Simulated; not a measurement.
# InP, a composed functional: a self-consistent calculation at fixed positions

Program: an electronic-structure code (development build), plane waves with its own PAW datasets. The cell is a known structure type with other elements put in, at an estimated volume. It was generated, and needn't be a real material.

## Input

Lengths are in Å, energies in eV and positions fractional. Keys for the starting density, mixing and convergence are left out.

```yaml
crystal:
  lattice:
    - [0.0, 2.930821, 2.930821]
    - [2.930821, 0.0, 2.930821]
    - [2.930821, 2.930821, 0.0]
  atoms:
    - { symbol: In, position: [0.0, 0.0, 0.0] }
    - { symbol: P, position: [0.25, 0.25, 0.25] }
kpoints:
  mp_grid: { grid: [3, 3, 3], shift: [0, 0, 0] }
magnetization:
  spin_polarized: false
scf:
  occupations: { method: fermi_dirac }
hamiltonian:
  pseudopotentials: { kind: paw }
  xc:
    exchange: pbe
    correlation: pbe
    exx: { coeff: 0.477, omega: 0.135 }
basis:
  ecutwfc: 420
```

## Result

The hybrid ran on the mesh above. Its free energy and density were then corrected to a 5×5×5 mesh, by adding the change that a PBE run showed between the two meshes.

- Free energy: -6362.8094 eV per cell, -3181.4047 eV per atom (its zero depends on the PAW datasets)
- Valence electrons: 18
- k-points at the start of the run: 4
- Spin: not polarised

Electrons near each atom are the smooth valence density's integral over a sphere (radii in Å: In 1.40, P 1.39). The spheres may overlap, only waves up to 11 Å⁻¹ are summed, and the values aren't ionic charges.

| Atom | Electrons |
|---|---|
| In 1 | 11.54 |
| P 2 | 4.63 |

Long-wave Fourier components of the smooth valence density, as its integral over the cell times exp(-iG·r), in electrons:

| h k l | d, Å | Re | Im |
|---|---|---|---|
| 0 1 0 | 3.384 | 8.30 | -2.33 |
| 1 0 0 | 3.384 | 8.30 | -2.33 |
| 0 0 1 | 3.384 | 8.30 | -2.33 |
| 1 1 1 | 3.384 | 8.30 | 2.33 |
| 0 1 1 | 2.931 | 5.71 | 0.00 |
| 1 0 1 | 2.931 | 5.71 | 0.00 |
| 1 1 0 | 2.931 | 5.71 | 0.00 |
| 1 -1 0 | 2.072 | 5.40 | 0.00 |
| 0 1 -1 | 2.072 | 5.40 | 0.00 |
| 1 0 -1 | 2.072 | 5.40 | 0.00 |
| 1 2 1 | 2.072 | 5.40 | 0.00 |
| 2 1 1 | 2.072 | 5.40 | 0.00 |
| 1 1 2 | 2.072 | 5.40 | 0.00 |
| 0 1 2 | 1.767 | 3.90 | -0.06 |

This state isn't known to be the ground state.
